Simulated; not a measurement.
# Mn2S2, r2SCAN: a self-consistent calculation at fixed positions

Program: an electronic-structure code (development build), plane waves with its own PAW datasets. The cell is a known structure type with other elements put in, at an estimated volume. It was generated, and needn't be a real material.

## Input

Lengths are in Å, energies in eV and positions fractional. Keys for the starting density, mixing and convergence are left out.

```yaml
crystal:
  lattice:
    - [2.797733, 2.797733, 5.595466]
    - [-2.797733, 2.797733, 0.0]
    - [2.797733, 2.797733, 0.0]
  atoms:
    - { symbol: Mn, position: [0.0, 0.0, 0.0], spin: 4.5 }
    - { symbol: Mn, position: [0.5, 0.5, 0.0], spin: -4.5 }
    - { symbol: S, position: [0.25, 0.0, 0.25] }
    - { symbol: S, position: [0.75, 0.5, 0.25] }
kpoints:
  mp_grid: { grid: [3, 5, 6], shift: [0.5, 0.0, 0.0] }
magnetization:
  spin_polarized: true
scf:
  occupations: { method: fermi_dirac, width: 0.0177 }
hamiltonian:
  pseudopotentials: { kind: paw }
  xc: r2scan
basis:
  ecutwfc: 500
```

## Result

- Free energy: -9624.0916 eV per cell, -2406.0229 eV per atom (its zero depends on the PAW datasets)
- Energy extrapolated to zero smearing: -9624.0916 eV per cell
- Valence electrons: 42
- k-points at the start of the run: 24
- Spin: collinear
- Total spin moment of the cell: about 0.0 μB

Electrons near each atom are the smooth valence density's integral over a sphere (radii in Å: Mn 1.40, S 1.32). The spheres may overlap, only waves up to 11 Å⁻¹ are summed, and the values aren't ionic charges. The spin moments are the program's own, from other spheres that don't overlap.

| Atom | Electrons | Spin moment, μB |
|---|---|---|
| Mn 1 | 14.06 | 4.17 |
| Mn 2 | 14.06 | -4.17 |
| S 3 | 5.50 | 0.00 |
| S 4 | 5.50 | 0.00 |

Long-wave Fourier components of the smooth valence density, as its integral over the cell times exp(-iG·r), in electrons:

| h k l | d, Å | Re | Im |
|---|---|---|---|
| 0 0 1 | 3.231 | 21.4 | -6.05 |
| 1 1 0 | 3.231 | 21.4 | -6.05 |
| 1 -1 0 | 3.231 | 21.4 | -6.05 |
| 2 0 1 | 3.231 | 21.4 | 6.05 |
| 1 1 1 | 2.798 | 15.1 | 0.00 |
| 1 -1 1 | 2.798 | 15.1 | 0.00 |
| 2 0 0 | 2.798 | 15.2 | 0.00 |
| 0 2 0 | 1.978 | 16.5 | 0.00 |
| 1 1 -1 | 1.978 | 16.5 | 0.00 |
| 1 -1 -1 | 1.978 | 16.5 | 0.00 |
| 2 0 2 | 1.978 | 16.5 | 0.00 |
| 3 1 1 | 1.978 | 16.5 | 0.00 |
| 3 -1 1 | 1.978 | 16.5 | 0.00 |
| 2 0 -1 | 1.687 | 12.5 | -0.35 |

This state isn't known to be the ground state.
